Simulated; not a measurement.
# Fe2O4Rb2, BLYP: a self-consistent calculation at fixed positions

Program: an electronic-structure code (development build), plane waves with its own PAW datasets. The cell is a known structure type with other elements put in, then strained and with its atoms displaced. It was generated, and needn't be a real material.

## Input

Lengths are in Å, energies in eV and positions fractional. Keys for the starting density, mixing and convergence are left out.

```yaml
crystal:
  lattice:
    - [6.047483, 0.004979, -0.03806]
    - [-3.019429, 5.205326, -0.050794]
    - [-0.036286, -3.542651, 5.268814]
  atoms:
    - { symbol: Fe, position: [0.334975, 0.716661, 0.100282] }
    - { symbol: Fe, position: [0.655731, 0.253859, 0.882513] }
    - { symbol: O, position: [0.52278, 0.023848, 0.488981] }
    - { symbol: O, position: [0.493099, 0.995089, 0.022936] }
    - { symbol: O, position: [0.014705, 0.526325, 0.01029] }
    - { symbol: O, position: [0.482839, 0.444511, 0.979969] }
    - { symbol: Rb, position: [0.098915, 0.195008, 0.398496] }
    - { symbol: Rb, position: [0.875296, 0.749381, 0.651767] }
kpoints:
  mp_grid: { grid: [4, 4, 4], shift: [0.5, 0.5, 0.5] }
magnetization:
  spin_polarized: false
scf:
  occupations: { method: fermi_dirac }
  lower_state_search: "off"
hamiltonian:
  pseudopotentials: { kind: paw }
  xc: blyp
basis:
  ecutwfc: 420
```

## Result

- Free energy: -17811.9715 eV per cell, -2226.4964 eV per atom (its zero depends on the PAW datasets)
- Energy extrapolated to zero smearing: -17811.8439 eV per cell
- Valence electrons: 74
- k-points at the start of the run: 32
- Spin: not polarised

Electrons near each atom are the smooth valence density's integral over a sphere (radii in Å: Fe 1.40, O 0.95, Rb 1.40). The spheres may overlap, only waves up to 11 Å⁻¹ are summed, and the values aren't ionic charges.

| Atom | Electrons |
|---|---|
| Fe 1 | 17.11 |
| Fe 2 | 16.33 |
| O 3 | 5.50 |
| O 4 | 5.59 |
| O 5 | 5.85 |
| O 6 | 5.56 |
| Rb 7 | 7.43 |
| Rb 8 | 7.42 |

Long-wave Fourier components of the smooth valence density, as its integral over the cell times exp(-iG·r), in electrons:

| h k l | d, Å | Re | Im |
|---|---|---|---|
| 0 0 1 | 5.221 | 23.5 | 1.80 |
| 0 1 -1 | 4.981 | -23.6 | 3.21 |
| 1 -1 0 | 4.954 | -22.8 | -1.41 |
| 1 0 0 | 4.927 | -16.2 | -0.17 |
| 1 0 -1 | 4.401 | 2.30 | -2.49 |
| 1 -1 1 | 4.352 | -6.22 | 0.72 |
| 0 1 0 | 4.283 | -0.66 | -1.59 |
| 0 1 -2 | 3.171 | -31.2 | -3.95 |
| 1 -1 -1 | 3.130 | -31.7 | -1.16 |
| 1 0 1 | 3.099 | -30.2 | -2.83 |
| 2 -1 0 | 3.024 | 29.8 | -0.55 |
| 1 1 -1 | 3.012 | 29.0 | 4.52 |
| 1 -2 1 | 3.009 | 30.0 | -1.10 |
| 1 0 -2 | 2.717 | 2.92 | -2.46 |

This state isn't known to be the ground state.
